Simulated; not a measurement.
# Cu2B2Sm2, PBE: a self-consistent calculation at fixed positions

Program: an electronic-structure code (development build), plane waves with its own PAW datasets. The cell is a known structure type with other elements put in, then strained and with its atoms displaced. It was generated, and needn't be a real material.

## Input

Lengths are in Å, energies in eV and positions fractional. Keys for the starting density, mixing and convergence are left out.

```yaml
crystal:
  lattice:
    - [3.952873, -0.017607, 0.041202]
    - [-1.991685, 3.42828, -0.019393]
    - [0.075503, 0.002557, 7.292078]
  atoms:
    - { symbol: Cu, position: [0.337715, 0.6838, 0.253117] }
    - { symbol: Cu, position: [0.678678, 0.341213, 0.761632] }
    - { symbol: B, position: [0.310027, 0.640939, 0.74896] }
    - { symbol: B, position: [0.675735, 0.342122, 0.241618] }
    - { symbol: Sm, position: [0.999045, 0.982839, 0.989906] }
    - { symbol: Sm, position: [0.010705, 0.000604, 0.499265] }
kpoints:
  mp_grid: { grid: [5, 5, 3], shift: [0.0, 0.0, 0.5] }
magnetization:
  spin_polarized: false
scf:
  occupations: { method: fermi_dirac }
  lower_state_search: "off"
hamiltonian:
  pseudopotentials: { kind: paw }
  xc: pbe
basis:
  ecutwfc: 420
```

## Result

- Free energy: -30042.6011 eV per cell, -5007.1002 eV per atom (its zero depends on the PAW datasets)
- Energy extrapolated to zero smearing: -30041.8879 eV per cell
- Valence electrons: 76
- k-points at the start of the run: 38
- Spin: not polarised

Electrons near each atom are the smooth valence density's integral over a sphere (radii in Å: Cu 1.40, B 1.15, Sm 1.40). The spheres may overlap, only waves up to 11 Å⁻¹ are summed, and the values aren't ionic charges.

| Atom | Electrons |
|---|---|
| Cu 1 | 18.72 |
| Cu 2 | 18.78 |
| B 3 | 2.54 |
| B 4 | 2.51 |
| Sm 5 | 13.75 |
| Sm 6 | 13.70 |

Long-wave Fourier components of the smooth valence density, as its integral over the cell times exp(-iG·r), in electrons:

| h k l | d, Å | Re | Im |
|---|---|---|---|
| 0 0 1 | 7.291 | 1.07 | 0.79 |
| 0 0 2 | 3.645 | -14.5 | 4.10 |
| 1 -1 0 | 3.435 | 1.02 | -2.06 |
| 0 1 0 | 3.419 | 2.87 | 2.07 |
| 1 0 0 | 3.409 | 3.36 | 0.09 |
| 1 -1 1 | 3.129 | 21.8 | -0.36 |
| 1 0 1 | 3.110 | -23.5 | 3.97 |
| 0 1 1 | 3.097 | 22.9 | -1.90 |
| 0 1 -1 | 3.095 | -24.0 | 1.38 |
| 1 -1 -1 | 3.087 | -22.7 | -2.81 |
| 1 0 -1 | 3.066 | 22.7 | -0.04 |
| 1 -1 2 | 2.522 | 30.7 | -1.19 |
| 1 0 2 | 2.513 | 26.3 | -1.02 |
| 0 1 2 | 2.495 | 28.4 | -0.56 |

This state isn't known to be the ground state.
